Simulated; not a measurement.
# V2O2, PBE +U: a self-consistent calculation at fixed positions

Program: an electronic-structure code (development build), plane waves with its own PAW datasets. The cell is a known structure type with other elements put in, at an estimated volume. It was generated, and needn't be a real material.

## Input

Lengths are in Å, energies in eV and positions fractional. Keys for the starting density, mixing and convergence are left out.

```yaml
crystal:
  lattice:
    - [4.44692566, 2.22346283, 2.22346283]
    - [2.22346283, 4.44692566, 2.22346283]
    - [2.22346283, 2.22346283, 4.44692566]
  atoms:
    - { symbol: V, position: [0.0, 0.0, 0.0], spin: 3.0 }
    - { symbol: V, position: [0.5, 0.5, 0.5], spin: -3.0 }
    - { symbol: O, position: [0.25, 0.25, 0.25] }
    - { symbol: O, position: [0.75, 0.75, 0.75] }
kpoints:
  mp_grid: { grid: [7, 7, 7], shift: [0.0, 0.0, 0.0] }
magnetization:
  spin_polarized: true
scf:
  occupations: { method: fermi_dirac, width: 0.0367 }
hamiltonian:
  pseudopotentials: { kind: paw }
  xc: pbe
  hubbard:
    projectors: all-electron-ortho-atomic
    sites: [{ species: V, l: d, u_eff: 6.12 }]
basis:
  ecutwfc: 420
```

## Result

- Free energy: -6956.8479 eV per cell, -1739.2120 eV per atom (its zero depends on the PAW datasets)
- Energy extrapolated to zero smearing: -6956.8479 eV per cell
- Valence electrons: 38
- k-points at the start of the run: 44
- Spin: collinear
- Total spin moment of the cell: about 0.0 μB

Electrons near each atom are the smooth valence density's integral over a sphere (radii in Å: V 1.40, O 0.95). The spheres may overlap, only waves up to 11 Å⁻¹ are summed, and the values aren't ionic charges. The spin moments are the program's own, from other spheres that don't overlap.

| Atom | Electrons | Spin moment, μB |
|---|---|---|
| V 1 | 12.09 | 2.35 |
| V 2 | 12.09 | -2.35 |
| O 3 | 5.75 | 0.00 |
| O 4 | 5.75 | 0.00 |

Long-wave Fourier components of the smooth valence density, as its integral over the cell times exp(-iG·r), in electrons:

| h k l | d, Å | Re | Im |
|---|---|---|---|
| 0 1 1 | 2.567 | 6.84 | 0.00 |
| 1 0 1 | 2.567 | 6.84 | 0.00 |
| 1 1 0 | 2.567 | 6.84 | 0.00 |
| 2 2 2 | 2.567 | 6.85 | 0.00 |
| 1 1 2 | 2.224 | 20.0 | 0.00 |
| 1 2 1 | 2.224 | 20.0 | 0.00 |
| 2 1 1 | 2.224 | 20.0 | 0.00 |
| 0 1 -1 | 1.572 | 12.3 | 0.00 |
| 1 0 -1 | 1.572 | 12.3 | 0.00 |
| 3 2 3 | 1.572 | 12.3 | 0.00 |
| 1 -1 0 | 1.572 | 12.3 | 0.00 |
| 3 3 2 | 1.572 | 12.3 | 0.00 |
| 2 3 3 | 1.572 | 12.3 | 0.00 |
| 0 0 2 | 1.341 | 3.30 | 0.00 |

This state isn't known to be the ground state.
